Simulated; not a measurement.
# Ga3Mg3La3, PBE: a self-consistent calculation at fixed positions

Program: an electronic-structure code (development build), plane waves with its own PAW datasets. The cell is strained, with displaced atoms. It was generated, and needn't be a real material.

## Input

Lengths are in Å, energies in eV and positions fractional. Keys for the starting density, mixing and convergence are left out.

```yaml
crystal:
  lattice:
    - [7.456838, 0.013046, -0.009502]
    - [-3.717121, 6.462599, 0.034798]
    - [-0.005745, 0.020976, 4.643143]
  atoms:
    - { symbol: Ga, position: [0.354705, 0.699587, 0.480574] }
    - { symbol: Ga, position: [0.694411, 0.330976, 0.532269] }
    - { symbol: Ga, position: [0.988924, 0.994414, 0.02151] }
    - { symbol: Mg, position: [0.234648, 0.981427, 0.484944] }
    - { symbol: Mg, position: [0.775929, 0.722671, 0.447963] }
    - { symbol: Mg, position: [0.044853, 0.257939, 0.517921] }
    - { symbol: La, position: [0.585876, 0.008502, 0.00227] }
    - { symbol: La, position: [0.415489, 0.427161, 0.977614] }
    - { symbol: La, position: [0.006353, 0.56299, 0.978881] }
kpoints:
  mp_grid: { grid: [3, 3, 4], shift: [0.5, 0.5, 0.0] }
magnetization:
  spin_polarized: false
scf:
  occupations: { method: fermi_dirac }
  lower_state_search: "off"
hamiltonian:
  pseudopotentials: { kind: paw }
  xc: pbe
basis:
  ecutwfc: 420
```

## Result

- Free energy: -35874.3826 eV per cell, -3986.0425 eV per atom (its zero depends on the PAW datasets)
- Energy extrapolated to zero smearing: -35874.3086 eV per cell
- Valence electrons: 102
- k-points at the start of the run: 19
- Spin: not polarised

Electrons near each atom are the smooth valence density's integral over a sphere (radii in Å: Ga 1.40, Mg 1.40, La 1.40). The spheres may overlap, only waves up to 11 Å⁻¹ are summed, and the values aren't ionic charges.

| Atom | Electrons |
|---|---|
| Ga 1 | 12.08 |
| Ga 2 | 12.09 |
| Ga 3 | 12.01 |
| Mg 4 | 8.99 |
| Mg 5 | 9.00 |
| Mg 6 | 8.96 |
| La 7 | 8.26 |
| La 8 | 8.23 |
| La 9 | 8.25 |

Long-wave Fourier components of the smooth valence density, as its integral over the cell times exp(-iG·r), in electrons:

| h k l | d, Å | Re | Im |
|---|---|---|---|
| 1 0 0 | 6.470 | 5.35 | -0.29 |
| 0 1 0 | 6.469 | 2.29 | 1.34 |
| 1 -1 0 | 6.451 | 0.75 | -0.32 |
| 0 0 1 | 4.643 | -14.9 | -1.34 |
| 0 1 1 | 3.788 | 14.2 | -5.41 |
| 1 -1 -1 | 3.780 | 8.70 | 7.31 |
| 1 0 1 | 3.776 | 5.95 | 0.98 |
| 1 0 -1 | 3.768 | 6.74 | 2.61 |
| 1 -1 1 | 3.756 | 9.61 | -0.78 |
| 0 1 -1 | 3.756 | 1.09 | 2.25 |
| 1 1 0 | 3.739 | 14.7 | -9.05 |
| 2 -1 0 | 3.728 | 22.8 | 0.28 |
| 1 -2 0 | 3.728 | 11.5 | -4.22 |
| 2 0 0 | 3.235 | 0.46 | 1.04 |

This state isn't known to be the ground state.
